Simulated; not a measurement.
# ReTi, r2SCAN with spin-orbit coupling: a self-consistent calculation at fixed positions

Program: an electronic-structure code (development build), plane waves with its own PAW datasets. The cell is strained, with displaced atoms. It was generated, and needn't be a real material.

## Input

Lengths are in Å, energies in eV and positions fractional. Keys for the starting density, mixing and convergence are left out.

```yaml
crystal:
  lattice:
    - [3.089984, -0.018127, 0.013644]
    - [-0.018127, 3.076357, 0.002164]
    - [0.013644, 0.002164, 3.03309]
  atoms:
    - { symbol: Re, position: [0.96727, 0.976649, 0.035709] }
    - { symbol: Ti, position: [0.517749, 0.437131, 0.563134] }
kpoints:
  mp_grid: { grid: [6, 6, 6], shift: [0.5, 0.0, 0.5] }
magnetization:
  noncollinear: true
  spin_orbit: true
scf:
  occupations: { method: fermi_dirac }
hamiltonian:
  pseudopotentials: { kind: paw_fr }
  xc: r2scan
basis:
  ecutwfc: 500
```

## Result

- Free energy: -13360.5222 eV per cell, -6680.2611 eV per atom (its zero depends on the PAW datasets)
- Energy extrapolated to zero smearing: -13360.4965 eV per cell
- Valence electrons: 27
- k-points at the start of the run: 108
- Spin: spinor wavefunctions, with every site's spin moment under 0.01 μB

Electrons near each atom are the smooth valence density's integral over a sphere (radii in Å: Re 1.40, Ti 1.40). The spheres may overlap, only waves up to 11 Å⁻¹ are summed, and the values aren't ionic charges.

| Atom | Electrons |
|---|---|
| Re 1 | 13.93 |
| Ti 2 | 11.54 |

Long-wave Fourier components of the smooth valence density, as its integral over the cell times exp(-iG·r), in electrons:

| h k l | d, Å | Re | Im |
|---|---|---|---|
| 1 0 0 | 3.090 | 0.90 | 2.61 |
| 0 1 0 | 3.076 | 1.50 | -1.66 |
| 0 0 1 | 3.033 | 1.35 | 1.01 |
| 1 -1 0 | 2.193 | 10.0 | -2.28 |
| 1 0 1 | 2.174 | 9.89 | -2.67 |
| 1 1 0 | 2.167 | 9.99 | 3.29 |
| 0 1 1 | 2.161 | 10.5 | -0.41 |
| 0 1 -1 | 2.158 | 8.53 | 5.61 |
| 1 0 -1 | 2.155 | 9.76 | 3.64 |
| 1 -1 1 | 1.782 | 0.97 | 2.59 |
| 1 -1 -1 | 1.773 | -0.64 | 1.41 |
| 1 1 1 | 1.770 | -0.53 | 0.89 |
| 1 1 -1 | 1.757 | -0.21 | -0.62 |
| 2 0 0 | 1.545 | 5.33 | 0.28 |

This state isn't known to be the ground state.
